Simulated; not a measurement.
# Ir2CSi2Ce, r2SCAN +U: a self-consistent calculation at fixed positions

Program: an electronic-structure code (development build), plane waves with its own PAW datasets. The cell is a slab in vacuum. It was generated, and needn't be a real material.

## Input

Lengths are in Å, energies in eV and positions fractional. Keys for the starting density, mixing and convergence are left out.

```yaml
crystal:
  lattice:
    - [4.124525, 0.0, 0.0]
    - [2.070863, -5.919184, 0.0]
    - [0.0, 0.0, 12.716827]
  atoms:
    - { symbol: Ir, position: [0.820418, 0.306498, 0.183036], spin: 1.0 }
    - { symbol: Ir, position: [0.274856, 0.470833, 0.041466], spin: 1.0 }
    - { symbol: C, position: [0.138762, 0.765125, 0.267912] }
    - { symbol: Si, position: [0.84482, 0.29208, 0.015863] }
    - { symbol: Si, position: [0.183862, 0.500384, 0.223965] }
    - { symbol: Ce, position: [0.565812, 0.929146, 0.140605], spin: 1.0 }
kpoints:
  mp_grid: { grid: [5, 3, 1], shift: [0.0, 0.0, 0.0] }
magnetization:
  spin_polarized: true
scf:
  occupations: { method: fermi_dirac, width: 0.0533 }
hamiltonian:
  pseudopotentials: { kind: paw }
  xc: r2scan
  hubbard:
    projectors: all-electron-ortho-atomic
    sites: [{ species: Ce, l: f, u_eff: 6.98 }]
basis:
  ecutwfc: 500
```

## Result

- Free energy: -32012.3877 eV per cell, -5335.3979 eV per atom (its zero depends on the PAW datasets)
- Energy extrapolated to zero smearing: -32012.3800 eV per cell
- Valence electrons: 58
- k-points at the start of the run: 8
- Spin: collinear
- Total spin moment of the cell: about 0.2 μB

Electrons near each atom are the smooth valence density's integral over a sphere (radii in Å: Ir 1.40, C 1.06, Si 1.40, Ce 1.40). The spheres may overlap, only waves up to 11 Å⁻¹ are summed, and the values aren't ionic charges. The spin moments are the program's own, from other spheres that don't overlap.

| Atom | Electrons | Spin moment, μB |
|---|---|---|
| Ir 1 | 16.32 | -0.04 |
| Ir 2 | 16.13 | -0.13 |
| C 3 | 3.59 | -0.33 |
| Si 4 | 4.03 | -0.01 |
| Si 5 | 4.32 | 0.00 |
| Ce 6 | 9.17 | 0.99 |

Eigenvalues of the Hubbard occupation matrices (spin up; spin down):

- Ce 6 4f: 0.00 0.00 0.00 0.01 0.01 0.01 1.00; 0.00 0.00 0.00 0.00 0.01 0.01 0.01

Long-wave Fourier components of the smooth valence density, as its integral over the cell times exp(-iG·r), in electrons:

| h k l | d, Å | Re | Im |
|---|---|---|---|
| 0 0 1 | 12.717 | 33.5 | -35.8 |
| 0 0 2 | 6.358 | -2.24 | -28.5 |
| 0 1 0 | 5.919 | -14.8 | -11.8 |
| 0 1 1 | 5.366 | -18.8 | -4.12 |
| 0 1 -1 | 5.366 | -5.10 | -13.3 |
| 0 1 2 | 4.332 | -16.7 | 4.61 |
| 0 1 -2 | 4.332 | 0.27 | -4.13 |
| 0 0 3 | 4.239 | -7.51 | -4.48 |
| 1 1 0 | 3.897 | 4.84 | 5.21 |
| 1 0 0 | 3.893 | 1.20 | -0.95 |
| 1 1 1 | 3.726 | -1.88 | 2.06 |
| 1 1 -1 | 3.726 | 1.86 | 11.4 |
| 1 0 1 | 3.723 | 2.68 | -6.59 |
| 1 0 -1 | 3.723 | -7.42 | -1.49 |

This state isn't known to be the ground state. An open f shell has many self-consistent states, and a run often ends in a higher one.
